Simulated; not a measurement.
# Li4Tm4O8, a composed functional: a self-consistent calculation at fixed positions

Program: an electronic-structure code (development build), plane waves with its own PAW datasets. The cell is a known structure type with other elements put in, then strained and with its atoms displaced. It was generated, and needn't be a real material.

## Input

Lengths are in Å, energies in eV and positions fractional. Keys for the starting density, mixing and convergence are left out.

```yaml
crystal:
  lattice:
    - [6.072071, -0.007598, -0.200665]
    - [-0.007543, 6.003948, 0.004285]
    - [-3.182239, 0.007578, 5.774319]
  atoms:
    - { symbol: Li, position: [0.244282, 0.635334, 0.992161] }
    - { symbol: Li, position: [0.737792, 0.111634, 0.502128] }
    - { symbol: Li, position: [0.75638, 0.357994, 0.005535] }
    - { symbol: Li, position: [0.247075, 0.885371, 0.504743] }
    - { symbol: Tm, position: [0.256569, 0.113792, 0.017402] }
    - { symbol: Tm, position: [0.771583, 0.623224, 0.506144] }
    - { symbol: Tm, position: [0.7405, 0.878377, 0.01595] }
    - { symbol: Tm, position: [0.271222, 0.364489, 0.535661] }
    - { symbol: O, position: [0.003022, 0.150999, 0.19742] }
    - { symbol: O, position: [0.992156, 0.637216, 0.321769] }
    - { symbol: O, position: [0.983647, 0.835068, 0.797472] }
    - { symbol: O, position: [0.008697, 0.346682, 0.708948] }
    - { symbol: O, position: [0.434986, 0.108793, 0.758105] }
    - { symbol: O, position: [0.552555, 0.600735, 0.755846] }
    - { symbol: O, position: [0.555797, 0.888841, 0.259256] }
    - { symbol: O, position: [0.458649, 0.38477, 0.257358] }
kpoints:
  mp_grid: { grid: [4, 3, 3], shift: [0.0, 0.5, 0.5] }
magnetization:
  spin_polarized: false
scf:
  occupations: { method: fermi_dirac }
  lower_state_search: "off"
hamiltonian:
  pseudopotentials: { kind: paw }
  xc:
    exchange: { pbe: { weight: 1.0, kappa: 1.077, mu: 0.186 } }
    correlation: pbesol
basis:
  ecutwfc: 420
```

## Result

- Free energy: -56913.6077 eV per cell, -3557.1005 eV per atom (its zero depends on the PAW datasets)
- Energy extrapolated to zero smearing: -56912.8209 eV per cell
- Valence electrons: 152
- k-points at the start of the run: 19
- Spin: not polarised

Electrons near each atom are the smooth valence density's integral over a sphere (radii in Å: Li 1.40, Tm 1.40, O 0.95). The spheres may overlap, only waves up to 11 Å⁻¹ are summed, and the values aren't ionic charges.

| Atom | Electrons |
|---|---|
| Li 1 | 3.10 |
| Li 2 | 3.09 |
| Li 3 | 3.21 |
| Li 4 | 3.01 |
| Tm 5 | 21.08 |
| Tm 6 | 21.19 |
| Tm 7 | 21.02 |
| Tm 8 | 21.20 |
| O 9 | 5.67 |
| O 10 | 5.66 |
| O 11 | 5.69 |
| O 12 | 5.66 |
| O 13 | 5.74 |
| O 14 | 5.67 |
| O 15 | 5.71 |
| O 16 | 5.64 |

Long-wave Fourier components of the smooth valence density, as its integral over the cell times exp(-iG·r), in electrons:

| h k l | d, Å | Re | Im |
|---|---|---|---|
| 0 1 0 | 6.004 | 1.78 | -0.80 |
| 0 0 1 | 5.666 | -0.21 | 1.59 |
| 1 0 -1 | 5.483 | -6.59 | -0.84 |
| 1 0 0 | 5.221 | -0.56 | 0.50 |
| 0 1 1 | 4.123 | 51.4 | -5.95 |
| 0 1 -1 | 4.118 | 47.8 | 6.77 |
| 1 -1 -1 | 4.054 | -2.42 | 3.01 |
| 1 1 -1 | 4.043 | 3.41 | -2.90 |
| 1 -1 0 | 3.943 | 47.2 | -5.44 |
| 1 1 0 | 3.937 | -51.3 | 1.66 |
| 1 0 -2 | 3.294 | 8.40 | 0.76 |
| 1 0 1 | 3.125 | 1.95 | -0.05 |
| 2 0 -1 | 3.032 | 0.86 | -6.99 |
| 0 2 0 | 3.002 | -1.22 | -0.35 |

This state isn't known to be the ground state.
